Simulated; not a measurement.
# WLi2, r2SCAN: a self-consistent calculation at fixed positions

Program: an electronic-structure code (development build), plane waves with its own PAW datasets. The cell is a known structure type with other elements put in, at an estimated volume. It was generated, and needn't be a real material.

## Input

Lengths are in Å, energies in eV and positions fractional. Keys for the starting density, mixing and convergence are left out.

```yaml
crystal:
  lattice:
    - [0.0, 2.5104877, 2.5104877]
    - [2.5104877, 0.0, 2.5104877]
    - [2.5104877, 2.5104877, 0.0]
  atoms:
    - { symbol: W, position: [0.0, 0.0, 0.0] }
    - { symbol: Li, position: [0.25, 0.25, 0.25] }
    - { symbol: Li, position: [0.75, 0.75, 0.75] }
kpoints:
  mp_grid: { grid: [6, 6, 6], shift: [0.0, 0.0, 0.0] }
magnetization:
  spin_polarized: false
scf:
  occupations: { method: cold, width: 0.1907 }
  lower_state_search: "off"
hamiltonian:
  pseudopotentials: { kind: paw }
  xc: r2scan
basis:
  ecutwfc: 500
```

## Result

- Free energy: -10798.7215 eV per cell, -3599.5738 eV per atom (its zero depends on the PAW datasets)
- Energy extrapolated to zero smearing: -10798.7221 eV per cell
- Valence electrons: 20
- k-points at the start of the run: 16
- Spin: not polarised

Electrons near each atom are the smooth valence density's integral over a sphere (radii in Å: W 1.40, Li 1.40). The spheres may overlap, only waves up to 11 Å⁻¹ are summed, and the values aren't ionic charges.

| Atom | Electrons |
|---|---|
| W 1 | 12.67 |
| Li 2 | 4.87 |
| Li 3 | 4.87 |

Long-wave Fourier components of the smooth valence density, as its integral over the cell times exp(-iG·r), in electrons:

| h k l | d, Å | Re | Im |
|---|---|---|---|
| 0 0 1 | 2.899 | 7.04 | 0.00 |
| 0 1 0 | 2.899 | 7.04 | 0.00 |
| 1 0 0 | 2.899 | 7.04 | 0.00 |
| 1 1 1 | 2.899 | 7.04 | 0.00 |
| 0 1 1 | 2.510 | 2.41 | 0.00 |
| 1 0 1 | 2.510 | 2.41 | 0.00 |
| 1 1 0 | 2.510 | 2.41 | 0.00 |
| 0 1 -1 | 1.775 | 5.79 | 0.00 |
| 1 0 -1 | 1.775 | 5.79 | 0.00 |
| 1 1 2 | 1.775 | 5.79 | 0.00 |
| 1 2 1 | 1.775 | 5.79 | 0.00 |
| 1 -1 0 | 1.775 | 5.79 | 0.00 |
| 2 1 1 | 1.775 | 5.79 | 0.00 |
| 0 1 2 | 1.514 | 1.85 | 0.00 |

This state isn't known to be the ground state.
